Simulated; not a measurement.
# HN2F6, ωPBEh: a self-consistent calculation at fixed positions

Program: an electronic-structure code (development build), plane waves with its own PAW datasets. The cell is a known structure type with other elements put in, at an estimated volume. It was generated, and needn't be a real material.

## Input

Lengths are in Å, energies in eV and positions fractional. Keys for the starting density, mixing and convergence are left out.

```yaml
crystal:
  lattice:
    - [2.94553, 5.101805, 0.0]
    - [-2.94553, 5.101805, 0.0]
    - [0.0, 0.0, 4.583568]
  atoms:
    - { symbol: H, position: [0.0, 0.0, 0.0] }
    - { symbol: "N", position: [0.6667, 0.6666, 0.703] }
    - { symbol: "N", position: [0.3333, 0.3334, 0.297] }
    - { symbol: F, position: [0.3126, 0.8437, 0.2324] }
    - { symbol: F, position: [0.8437, 0.3126, 0.2324] }
    - { symbol: F, position: [0.8437, 0.8437, 0.2324] }
    - { symbol: F, position: [0.1563, 0.1563, 0.7676] }
    - { symbol: F, position: [0.1563, 0.6874, 0.7676] }
    - { symbol: F, position: [0.6874, 0.1563, 0.7676] }
kpoints:
  mp_grid: { grid: [2, 2, 3], shift: [0, 0, 0] }
magnetization:
  spin_polarized: false
scf:
  occupations: { method: gaussian, width: 0.0919 }
hamiltonian:
  pseudopotentials: { kind: paw }
  xc: wpbeh
basis:
  ecutwfc: 420
```

## Result

The hybrid ran on the mesh above. Its free energy and density were then corrected to a 4×4×4 mesh, by adding the change that a PBE run showed between the two meshes.

- Free energy: -5592.8808 eV per cell, -621.4312 eV per atom (its zero depends on the PAW datasets)
- Valence electrons: 53
- k-points at the start of the run: 6
- Spin: not polarised

Electrons near each atom are the smooth valence density's integral over a sphere (radii in Å: H 0.66, N 1.02, F 0.96). The spheres may overlap, only waves up to 11 Å⁻¹ are summed, and the values aren't ionic charges.

| Atom | Electrons |
|---|---|
| H 1 | 0.22 |
| N 2 | 3.64 |
| N 3 | 3.64 |
| F 4 | 6.40 |
| F 5 | 6.40 |
| F 6 | 6.40 |
| F 7 | 6.40 |
| F 8 | 6.40 |
| F 9 | 6.40 |

Long-wave Fourier components of the smooth valence density, as its integral over the cell times exp(-iG·r), in electrons:

| h k l | d, Å | Re | Im |
|---|---|---|---|
| 0 1 0 | 5.102 | 6.01 | 0.00 |
| 1 0 0 | 5.102 | 6.10 | 0.00 |
| 1 1 0 | 5.102 | 6.10 | 0.00 |
| 0 0 1 | 4.584 | 2.49 | 0.00 |
| 0 1 1 | 3.410 | 5.27 | 0.00 |
| 0 1 -1 | 3.410 | -1.02 | 0.00 |
| 1 0 1 | 3.410 | 5.36 | 0.00 |
| 1 0 -1 | 3.410 | -1.14 | 0.00 |
| 1 1 1 | 3.410 | -1.14 | 0.00 |
| 1 1 -1 | 3.410 | 5.36 | 0.00 |
| 1 -1 0 | 2.946 | -4.26 | 0.00 |
| 1 2 0 | 2.946 | -4.26 | 0.00 |
| 2 1 0 | 2.946 | -4.71 | 0.00 |
| 0 2 0 | 2.551 | -16.5 | 0.00 |

This state isn't known to be the ground state.
